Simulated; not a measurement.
# TeHo, a composed functional: a self-consistent calculation at fixed positions

Program: an electronic-structure code (development build), plane waves with its own PAW datasets. The cell is a known structure type with other elements put in, at an estimated volume. It was generated, and needn't be a real material.

## Input

Lengths are in Å, energies in eV and positions fractional. Keys for the starting density, mixing and convergence are left out.

```yaml
crystal:
  lattice:
    - [0.0, 3.188989, 3.188989]
    - [3.188989, 0.0, 3.188989]
    - [3.188989, 3.188989, 0.0]
  atoms:
    - { symbol: Te, position: [0.0, 0.0, 0.0] }
    - { symbol: Ho, position: [0.5, 0.5, 0.5] }
kpoints:
  mp_grid: { grid: [5, 5, 5], shift: [0.0, 0.0, 0.0] }
magnetization:
  spin_polarized: false
scf:
  occupations: { method: gaussian, width: 0.0229 }
  lower_state_search: "off"
hamiltonian:
  pseudopotentials: { kind: paw }
  xc:
    exchange: { pbe: { weight: 1.0, kappa: 0.914, mu: 0.1153 } }
    correlation: pbe
basis:
  ecutwfc: 420
```

## Result

- Free energy: -18069.5833 eV per cell, -9034.7917 eV per atom (its zero depends on the PAW datasets)
- Energy extrapolated to zero smearing: -18069.5722 eV per cell
- Valence electrons: 37
- k-points at the start of the run: 10
- Spin: not polarised

Electrons near each atom are the smooth valence density's integral over a sphere (radii in Å: Te 1.40, Ho 1.40). The spheres may overlap, only waves up to 11 Å⁻¹ are summed, and the values aren't ionic charges.

| Atom | Electrons |
|---|---|
| Te 1 | 14.21 |
| Ho 2 | 18.89 |

Long-wave Fourier components of the smooth valence density, as its integral over the cell times exp(-iG·r), in electrons:

| h k l | d, Å | Re | Im |
|---|---|---|---|
| 0 0 1 | 3.682 | -4.29 | 0.00 |
| 0 1 0 | 3.682 | -4.29 | 0.00 |
| 1 0 0 | 3.682 | -4.29 | 0.00 |
| 1 1 1 | 3.682 | -4.29 | 0.00 |
| 0 1 1 | 3.189 | 24.0 | 0.00 |
| 1 0 1 | 3.189 | 24.0 | 0.00 |
| 1 1 0 | 3.189 | 24.0 | 0.00 |
| 0 1 -1 | 2.255 | 17.8 | 0.00 |
| 1 0 -1 | 2.255 | 17.8 | 0.00 |
| 1 1 2 | 2.255 | 17.8 | 0.00 |
| 1 2 1 | 2.255 | 17.8 | 0.00 |
| 1 -1 0 | 2.255 | 17.8 | 0.00 |
| 2 1 1 | 2.255 | 17.8 | 0.00 |
| 0 1 2 | 1.923 | -3.45 | 0.00 |

This state isn't known to be the ground state.
